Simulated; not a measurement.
# Nd2V2O8, PBE: a self-consistent calculation at fixed positions

Program: an electronic-structure code (development build), plane waves with its own PAW datasets. The cell is a slab in vacuum. It was generated, and needn't be a real material.

## Input

Lengths are in Å, energies in eV and positions fractional. Keys for the starting density, mixing and convergence are left out.

```yaml
crystal:
  lattice:
    - [6.084563, 0.0, 0.0]
    - [-2.71708, -5.544998, 0.0]
    - [0.0, 0.0, 17.161975]
  atoms:
    - { symbol: Nd, position: [0.794086, 0.543348, 0.241357] }
    - { symbol: Nd, position: [0.760577, 0.00312, 0.080166] }
    - { symbol: V, position: [0.258437, 0.511075, 0.079362] }
    - { symbol: V, position: [0.292193, 0.045024, 0.239766] }
    - { symbol: O, position: [0.995661, 0.427685, 0.136098] }
    - { symbol: O, position: [0.028173, 0.94479, 0.186072] }
    - { symbol: O, position: [0.177833, 0.26032, 0.022321] }
    - { symbol: O, position: [0.215502, 0.782464, 0.301271] }
    - { symbol: O, position: [0.52836, 0.09729, 0.183163] }
    - { symbol: O, position: [0.321758, 0.759992, 0.02271] }
    - { symbol: O, position: [0.350853, 0.294326, 0.298823] }
    - { symbol: O, position: [0.52412, 0.601007, 0.138787] }
kpoints:
  mp_grid: { grid: [4, 3, 1], shift: [0.0, 0.0, 0.0] }
magnetization:
  spin_polarized: false
scf:
  occupations: { method: fermi_dirac }
  lower_state_search: "off"
hamiltonian:
  pseudopotentials: { kind: paw }
  xc: pbe
basis:
  ecutwfc: 420
```

## Result

- Free energy: -25034.5296 eV per cell, -2086.2108 eV per atom (its zero depends on the PAW datasets)
- Energy extrapolated to zero smearing: -25033.8680 eV per cell
- Valence electrons: 102
- k-points at the start of the run: 7
- Spin: not polarised

Electrons near each atom are the smooth valence density's integral over a sphere (radii in Å: Nd 1.40, V 1.40, O 0.95). The spheres may overlap, only waves up to 11 Å⁻¹ are summed, and the values aren't ionic charges.

| Atom | Electrons |
|---|---|
| Nd 1 | 11.34 |
| Nd 2 | 11.35 |
| V 3 | 14.52 |
| V 4 | 14.70 |
| O 5 | 5.69 |
| O 6 | 5.71 |
| O 7 | 5.64 |
| O 8 | 5.55 |
| O 9 | 5.76 |
| O 10 | 5.62 |
| O 11 | 5.59 |
| O 12 | 5.66 |

Long-wave Fourier components of the smooth valence density, as the integral over the cell of the density times exp(-iG·r), in electrons:

| h k l | d, Å | Re | Im |
|---|---|---|---|
| 0 0 1 | 17.162 | 45.2 | -71.9 |
| 0 0 2 | 8.581 | -19.1 | -39.9 |
| 0 0 3 | 5.721 | -3.44 | -0.52 |
| 0 1 0 | 5.545 | -0.14 | 0.03 |
| 1 0 0 | 5.464 | -1.95 | -20.5 |
| 0 1 1 | 5.276 | -2.84 | -1.36 |
| 0 1 -1 | 5.276 | -2.17 | 1.93 |
| 1 0 1 | 5.206 | -10.2 | -4.87 |
| 1 0 -1 | 5.206 | 11.7 | -8.80 |
| 1 -1 0 | 5.201 | -0.11 | 0.42 |
| 1 -1 1 | 4.977 | -15.2 | 23.7 |
| 1 -1 -1 | 4.977 | 14.5 | 24.1 |
| 0 1 2 | 4.657 | -5.75 | 3.30 |
| 0 1 -2 | 4.657 | -5.80 | -1.09 |

This state isn't known to be the ground state. Spin polarisation was switched off, and a magnetic state may lie much lower.
